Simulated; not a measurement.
# Sc4Ru3, PBE: a self-consistent calculation at fixed positions

Program: an electronic-structure code (development build), plane waves with its own PAW datasets. The cell is a crystal's, with a point defect. It was generated, and needn't be a real material.

## Input

Lengths are in Å, energies in eV and positions fractional. Keys for the starting density, mixing and convergence are left out.

```yaml
crystal:
  lattice:
    - [3.145676, 3.080807, -3.12679]
    - [-3.075883, 3.126413, 3.242189]
    - [3.059314, 0.092596, 3.133024]
  atoms:
    - { symbol: Sc, position: [0.261539, 0.239941, 0.49454] }
    - { symbol: Sc, position: [0.735505, 0.765162, 0.512801] }
    - { symbol: Sc, position: [0.517281, 0.016066, 0.017014] }
    - { symbol: Sc, position: [0.982059, 0.503675, 0.016617] }
    - { symbol: Ru, position: [0.991121, 0.996093, 0.987038] }
    - { symbol: Ru, position: [0.506041, 0.48754, 0.999516] }
    - { symbol: Ru, position: [0.238007, 0.741062, 0.479835] }
kpoints:
  mp_grid: { grid: [4, 4, 4], shift: [0.5, 0.5, 0.0] }
magnetization:
  spin_polarized: false
scf:
  occupations: { method: fermi_dirac }
  lower_state_search: "off"
hamiltonian:
  pseudopotentials: { kind: paw }
  xc: pbe
basis:
  ecutwfc: 420
```

## Result

- Free energy: -26181.4775 eV per cell, -3740.2111 eV per atom (its zero depends on the PAW datasets)
- Energy extrapolated to zero smearing: -26181.3987 eV per cell
- Valence electrons: 92
- k-points at the start of the run: 32
- Spin: not polarised

Electrons near each atom are the smooth valence density's integral over a sphere (radii in Å: Sc 1.40, Ru 1.40). The spheres may overlap, only waves up to 11 Å⁻¹ are summed, and the values aren't ionic charges.

| Atom | Electrons |
|---|---|
| Sc 1 | 9.90 |
| Sc 2 | 9.95 |
| Sc 3 | 9.93 |
| Sc 4 | 9.92 |
| Ru 5 | 15.37 |
| Ru 6 | 15.38 |
| Ru 7 | 15.35 |

Long-wave Fourier components of the smooth valence density, as its integral over the cell times exp(-iG·r), in electrons:

| h k l | d, Å | Re | Im |
|---|---|---|---|
| 0 1 0 | 5.112 | 0.65 | 11.9 |
| 1 0 0 | 5.066 | -0.46 | -10.1 |
| 1 -1 0 | 4.450 | 12.5 | -1.98 |
| 0 0 1 | 4.375 | 12.6 | -1.90 |
| 0 1 1 | 3.406 | -0.06 | -10.8 |
| 1 0 1 | 3.346 | -1.75 | 13.8 |
| 1 0 -1 | 3.277 | 2.31 | 12.2 |
| 0 1 -1 | 3.248 | -1.02 | -12.2 |
| 1 -1 -1 | 3.157 | 4.42 | -5.72 |
| 1 1 0 | 3.101 | 4.01 | 3.36 |
| 1 -1 1 | 3.084 | 3.79 | 1.95 |
| 1 -2 0 | 2.687 | 3.18 | 10.9 |
| 2 -1 0 | 2.667 | -3.34 | 8.51 |
| 1 1 1 | 2.582 | 8.59 | 1.11 |

This state isn't known to be the ground state.
